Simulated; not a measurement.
# In2HgCs2, r2SCAN: a self-consistent calculation at fixed positions

Program: an electronic-structure code (development build), plane waves with its own PAW datasets. The cell is a known structure type with other elements put in, at an estimated volume. It was generated, and needn't be a real material.

## Input

Lengths are in Å, energies in eV and positions fractional. Keys for the starting density, mixing and convergence are left out.

```yaml
crystal:
  lattice:
    - [0.0, 4.643704, 0.0]
    - [4.643704, 0.0, 0.0]
    - [2.321852, 2.321852, -7.744845]
  atoms:
    - { symbol: In, position: [0.136, 0.136, 0.728] }
    - { symbol: In, position: [0.864, 0.864, 0.272] }
    - { symbol: Hg, position: [0.0, 0.0, 0.0] }
    - { symbol: Cs, position: [0.343, 0.343, 0.314] }
    - { symbol: Cs, position: [0.657, 0.657, 0.686] }
kpoints:
  mp_grid: { grid: [4, 4, 3], shift: [0.5, 0.5, 0.5] }
magnetization:
  spin_polarized: false
scf:
  occupations: { method: methfessel_paxton, width: 0.0733 }
  lower_state_search: "off"
hamiltonian:
  pseudopotentials: { kind: paw }
  xc: r2scan
basis:
  ecutwfc: 500
```

## Result

- Free energy: -36414.6245 eV per cell, -7282.9249 eV per atom (its zero depends on the PAW datasets)
- Energy extrapolated to zero smearing: -36414.6237 eV per cell
- Valence electrons: 64
- k-points at the start of the run: 16
- Spin: not polarised

Electrons near each atom are the smooth valence density's integral over a sphere (radii in Å: In 1.40, Hg 1.40, Cs 1.40). The spheres may overlap, only waves up to 11 Å⁻¹ are summed, and the values aren't ionic charges.

| Atom | Electrons |
|---|---|
| In 1 | 12.14 |
| In 2 | 12.14 |
| Hg 3 | 19.43 |
| Cs 4 | 6.76 |
| Cs 5 | 6.76 |

Long-wave Fourier components of the smooth valence density, as its integral over the cell times exp(-iG·r), in electrons:

| h k l | d, Å | Re | Im |
|---|---|---|---|
| 0 0 1 | 7.745 | 9.50 | 0.00 |
| 0 1 0 | 4.448 | 23.2 | 0.00 |
| 0 1 1 | 4.448 | 23.2 | 0.00 |
| 1 0 0 | 4.448 | 23.2 | 0.00 |
| 1 0 1 | 4.448 | 23.2 | 0.00 |
| 0 0 2 | 3.872 | -8.90 | 0.00 |
| 0 1 2 | 3.453 | 7.14 | 0.00 |
| 0 1 -1 | 3.453 | 7.16 | 0.00 |
| 1 0 2 | 3.453 | 7.14 | 0.00 |
| 1 0 -1 | 3.453 | 7.16 | 0.00 |
| 1 1 1 | 3.284 | 36.6 | 0.00 |
| 1 -1 0 | 3.284 | 36.6 | 0.00 |
| 1 1 0 | 3.023 | 7.96 | 0.00 |
| 1 1 2 | 3.023 | 7.97 | 0.00 |

This state isn't known to be the ground state.
